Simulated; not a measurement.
# EuI, r2SCAN: a self-consistent calculation at fixed positions

Program: an electronic-structure code (development build), plane waves with its own PAW datasets. The cell is a known structure type with other elements put in, then strained and with its atoms displaced. It was generated, and needn't be a real material.

## Input

Lengths are in Å, energies in eV and positions fractional. Keys for the starting density, mixing and convergence are left out.

```yaml
crystal:
  lattice:
    - [-0.027572, 3.246448, 3.254162]
    - [3.374505, -0.145825, 3.372415]
    - [3.283071, 3.273267, -0.054392]
  atoms:
    - { symbol: Eu, position: [0.990059, 0.034904, 0.939244] }
    - { symbol: I, position: [0.513849, 0.440305, 0.511335] }
kpoints:
  mp_grid: { grid: [5, 5, 5], shift: [0.5, 0.0, 0.0] }
magnetization:
  spin_polarized: false
scf:
  occupations: { method: fermi_dirac }
  lower_state_search: standard
hamiltonian:
  pseudopotentials: { kind: paw }
  xc: r2scan
basis:
  ecutwfc: 500
```

## Result

- Free energy: -16302.6125 eV per cell, -8151.3062 eV per atom (its zero depends on the PAW datasets)
- Energy extrapolated to zero smearing: -16302.5208 eV per cell
- Valence electrons: 34
- k-points at the start of the run: 63
- Spin: not polarised

Electrons near each atom are the smooth valence density's integral over a sphere (radii in Å: Eu 1.40, I 1.40). The spheres may overlap, only waves up to 11 Å⁻¹ are summed, and the values aren't ionic charges.

| Atom | Electrons |
|---|---|
| Eu 1 | 14.82 |
| I 2 | 15.16 |

Long-wave Fourier components of the smooth valence density, as its integral over the cell times exp(-iG·r), in electrons:

| h k l | d, Å | Re | Im |
|---|---|---|---|
| 0 1 0 | 3.992 | 0.13 | -7.20 |
| 0 0 1 | 3.849 | -1.29 | 5.25 |
| 1 0 0 | 3.808 | -0.46 | 1.79 |
| 1 1 1 | 3.766 | -0.50 | -0.01 |
| 0 1 1 | 3.341 | 20.9 | 4.98 |
| 1 1 0 | 3.337 | 20.9 | 1.44 |
| 1 0 1 | 3.328 | 20.3 | 2.84 |
| 0 1 -1 | 2.419 | 13.8 | -0.92 |
| 1 -1 0 | 2.400 | 14.7 | -1.45 |
| 1 2 1 | 2.382 | 14.4 | 4.53 |
| 1 0 -1 | 2.340 | 15.0 | -2.49 |
| 1 1 2 | 2.317 | 13.8 | 5.37 |
| 2 1 1 | 2.298 | 14.7 | 3.08 |
| 1 -1 1 | 2.060 | -0.74 | 7.30 |

This state isn't known to be the ground state.
